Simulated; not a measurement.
# O6Cr2, a composed functional: a self-consistent calculation at fixed positions

Program: an electronic-structure code (development build), plane waves with its own PAW datasets. The cell is strained, with displaced atoms. It was generated, and needn't be a real material.

## Input

Lengths are in Å, energies in eV and positions fractional. Keys for the starting density, mixing and convergence are left out.

```yaml
crystal:
  lattice:
    - [2.45726982, 4.2458919, 0.06445506]
    - [2.28212732, -4.14787187, 0.10166661]
    - [-0.19921419, 0.02497439, -5.72917469]
  atoms:
    - { symbol: O, position: [0.12684249, 0.44079402, 0.75335057] }
    - { symbol: O, position: [0.45632741, 0.14335269, 0.24901987] }
    - { symbol: Cr, position: [0.92242071, 0.10285172, 0.75808726] }
    - { symbol: Cr, position: [0.09394847, 0.89408129, 0.24281642] }
    - { symbol: O, position: [0.88378675, 0.87677599, 0.98786382] }
    - { symbol: O, position: [0.88383916, 0.88484188, 0.48956644] }
    - { symbol: O, position: [0.66113689, 0.22610296, 0.75984281] }
    - { symbol: O, position: [0.19638209, 0.65368907, 0.2523946] }
kpoints:
  mp_grid: { grid: [3, 3, 2], shift: [0, 0, 0] }
magnetization:
  spin_polarized: false
scf:
  occupations: { method: fermi_dirac }
hamiltonian:
  pseudopotentials: { kind: paw }
  xc:
    exchange: pbe
    correlation: pbe
    exx: { coeff: 0.385, omega: 0.102 }
basis:
  ecutwfc: 420
```

## Result

The hybrid ran on the mesh above. Its free energy and density were then corrected to a 4×5×3 mesh, by adding the change that a PBE run showed between the two meshes.

- Free energy: -10143.8015 eV per cell, -1267.9752 eV per atom (its zero depends on the PAW datasets)
- Valence electrons: 64
- k-points at the start of the run: 10
- Spin: not polarised

Electrons near each atom are the smooth valence density's integral over a sphere (radii in Å: O 0.95, Cr 1.40). The spheres may overlap, only waves up to 11 Å⁻¹ are summed, and the values aren't ionic charges.

| Atom | Electrons |
|---|---|
| O 1 | 6.14 |
| O 2 | 5.76 |
| Cr 3 | 17.45 |
| Cr 4 | 17.32 |
| O 5 | 5.88 |
| O 6 | 5.80 |
| O 7 | 5.63 |
| O 8 | 5.92 |

Long-wave Fourier components of the smooth valence density, as its integral over the cell times exp(-iG·r), in electrons:

| h k l | d, Å | Re | Im |
|---|---|---|---|
| 0 0 1 | 5.718 | 1.52 | 0.06 |
| 1 0 0 | 4.195 | 23.7 | 0.56 |
| 1 -1 0 | 4.194 | 4.54 | -1.47 |
| 0 1 0 | 4.046 | 20.7 | 0.42 |
| 1 0 -1 | 3.478 | 17.3 | -4.20 |
| 0 1 -1 | 3.410 | -17.9 | 3.53 |
| 1 -1 1 | 3.400 | -23.6 | 1.04 |
| 1 -1 -1 | 3.364 | 23.6 | -1.57 |
| 1 0 1 | 3.294 | -15.6 | 4.51 |
| 0 1 1 | 3.206 | 18.5 | -3.93 |
| 0 0 2 | 2.859 | -26.0 | 2.15 |
| 2 -1 0 | 2.452 | 7.85 | 14.1 |
| 1 0 -2 | 2.427 | -4.26 | 8.98 |
| 0 1 -2 | 2.410 | -4.61 | 9.22 |

This state isn't known to be the ground state.
